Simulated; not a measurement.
# Sr2CuGe6W, PBEsol: a self-consistent calculation at fixed positions

Program: an electronic-structure code (development build), plane waves with its own PAW datasets. The cell is a known structure type with other elements put in, at an estimated volume. It was generated, and needn't be a real material.

## Input

Lengths are in Å, energies in eV and positions fractional. Keys for the starting density, mixing and convergence are left out.

```yaml
crystal:
  lattice:
    - [0.0, 6.176464, 0.0]
    - [6.176464, 0.0, 0.0]
    - [3.088232, 3.088232, -4.787073]
  atoms:
    - { symbol: Sr, position: [0.75, 0.25, 0.5] }
    - { symbol: Sr, position: [0.25, 0.75, 0.5] }
    - { symbol: Cu, position: [0.0, 0.0, 0.0] }
    - { symbol: Ge, position: [0.276, 0.276, 0.448] }
    - { symbol: Ge, position: [0.724, 0.724, 0.552] }
    - { symbol: W, position: [0.5, 0.5, 0.0] }
    - { symbol: Ge, position: [0.213, 0.289, 0.0] }
    - { symbol: Ge, position: [0.289, 0.787, 0.0] }
    - { symbol: Ge, position: [0.787, 0.711, 0.0] }
    - { symbol: Ge, position: [0.711, 0.213, 0.0] }
kpoints:
  mp_grid: { grid: [4, 4, 4], shift: [0.0, 0.0, 0.0] }
magnetization:
  spin_polarized: false
scf:
  occupations: { method: fermi_dirac }
  lower_state_search: "off"
hamiltonian:
  pseudopotentials: { kind: paw }
  xc: pbesol
basis:
  ecutwfc: 420
```

## Result

- Free energy: -49344.2925 eV per cell, -4934.4293 eV per atom (its zero depends on the PAW datasets)
- Energy extrapolated to zero smearing: -49344.1822 eV per cell
- Valence electrons: 137
- k-points at the start of the run: 14
- Spin: not polarised

Electrons near each atom are the smooth valence density's integral over a sphere (radii in Å: Sr 1.40, Cu 1.40, Ge 1.40, W 1.40). The spheres may overlap, only waves up to 11 Å⁻¹ are summed, and the values aren't ionic charges.

| Atom | Electrons |
|---|---|
| Sr 1 | 8.21 |
| Sr 2 | 8.21 |
| Cu 3 | 19.38 |
| Ge 4 | 13.39 |
| Ge 5 | 13.39 |
| W 6 | 14.12 |
| Ge 7 | 13.47 |
| Ge 8 | 13.47 |
| Ge 9 | 13.47 |
| Ge 10 | 13.47 |

Long-wave Fourier components of the smooth valence density, as its integral over the cell times exp(-iG·r), in electrons:

| h k l | d, Å | Re | Im |
|---|---|---|---|
| 0 1 0 | 5.190 | 1.77 | 0.00 |
| 0 1 1 | 5.190 | 1.77 | 0.00 |
| 1 0 0 | 5.190 | 1.77 | 0.00 |
| 1 0 1 | 5.190 | 1.77 | 0.00 |
| 0 0 1 | 4.787 | 38.6 | 0.00 |
| 1 1 1 | 4.367 | 34.1 | 0.00 |
| 1 -1 0 | 4.367 | 34.1 | 0.00 |
| 1 1 0 | 3.226 | 11.8 | 0.00 |
| 1 1 2 | 3.226 | 11.8 | 0.00 |
| 1 -1 1 | 3.226 | 11.8 | 0.00 |
| 1 -1 -1 | 3.226 | 11.8 | 0.00 |
| 0 2 1 | 3.088 | 16.8 | 0.00 |
| 2 0 1 | 3.088 | 16.8 | 0.00 |
| 0 1 2 | 2.835 | 15.7 | 0.00 |

This state isn't known to be the ground state.
